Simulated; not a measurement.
# Pd2Pb4, PBE0: a self-consistent calculation at fixed positions

Program: an electronic-structure code (development build), plane waves with its own PAW datasets. The cell is strained, with displaced atoms. It was generated, and needn't be a real material.

## Input

Lengths are in Å, energies in eV and positions fractional. Keys for the starting density, mixing and convergence are left out.

```yaml
crystal:
  lattice:
    - [-3.548796, 3.538158, 3.02149]
    - [3.524109, -3.534107, 2.987731]
    - [3.545621, 3.530931, -3.016732]
  atoms:
    - { symbol: Pd, position: [0.289316, 0.301531, 0.030515] }
    - { symbol: Pd, position: [0.801349, 0.783591, 0.070535] }
    - { symbol: Pb, position: [0.671094, 0.162479, 0.809244] }
    - { symbol: Pb, position: [0.179211, 0.345357, 0.487963] }
    - { symbol: Pb, position: [0.310582, 0.808279, 0.158841] }
    - { symbol: Pb, position: [0.858051, 0.679566, 0.51078] }
kpoints:
  mp_grid: { grid: [2, 2, 2], shift: [0, 0, 0] }
magnetization:
  spin_polarized: false
scf:
  occupations: { method: fermi_dirac }
hamiltonian:
  pseudopotentials: { kind: paw }
  xc: pbe0
basis:
  ecutwfc: 420
```

## Result

The hybrid ran on the mesh above. Its free energy and density were then corrected to a 4×4×4 mesh, by adding the change that a PBE run showed between the two meshes.

- Free energy: -61578.7723 eV per cell, -10263.1287 eV per atom (its zero depends on the PAW datasets)
- Valence electrons: 92
- k-points at the start of the run: 8
- Spin: not polarised

Electrons near each atom are the smooth valence density's integral over a sphere (radii in Å: Pd 1.40, Pb 1.40). The spheres may overlap, only waves up to 11 Å⁻¹ are summed, and the values aren't ionic charges.

| Atom | Electrons |
|---|---|
| Pd 1 | 17.26 |
| Pd 2 | 17.30 |
| Pb 3 | 11.93 |
| Pb 4 | 11.97 |
| Pb 5 | 11.99 |
| Pb 6 | 11.96 |

Long-wave Fourier components of the smooth valence density, as the integral over the cell of the density times exp(-iG·r), in electrons:

| h k l | d, Å | Re | Im |
|---|---|---|---|
| 1 -1 0 | 5.001 | 19.0 | -0.18 |
| 0 0 1 | 4.997 | 17.1 | -8.60 |
| 1 0 -1 | 4.597 | 0.40 | 0.56 |
| 1 0 0 | 4.582 | 3.26 | -2.13 |
| 0 1 -1 | 4.575 | -6.21 | -1.12 |
| 0 1 0 | 4.560 | -2.76 | 2.08 |
| 1 -1 -1 | 3.535 | 8.35 | 9.19 |
| 1 -1 1 | 3.534 | 8.99 | -8.75 |
| 1 1 -1 | 3.005 | 6.75 | 3.15 |
| 2 -1 -1 | 2.808 | -22.2 | 2.88 |
| 1 0 -2 | 2.805 | 14.7 | -4.23 |
| 2 -1 0 | 2.804 | 22.1 | -2.91 |
| 0 1 -2 | 2.800 | -28.3 | -0.26 |
| 1 0 1 | 2.794 | -18.8 | -3.30 |

This state isn't known to be the ground state.
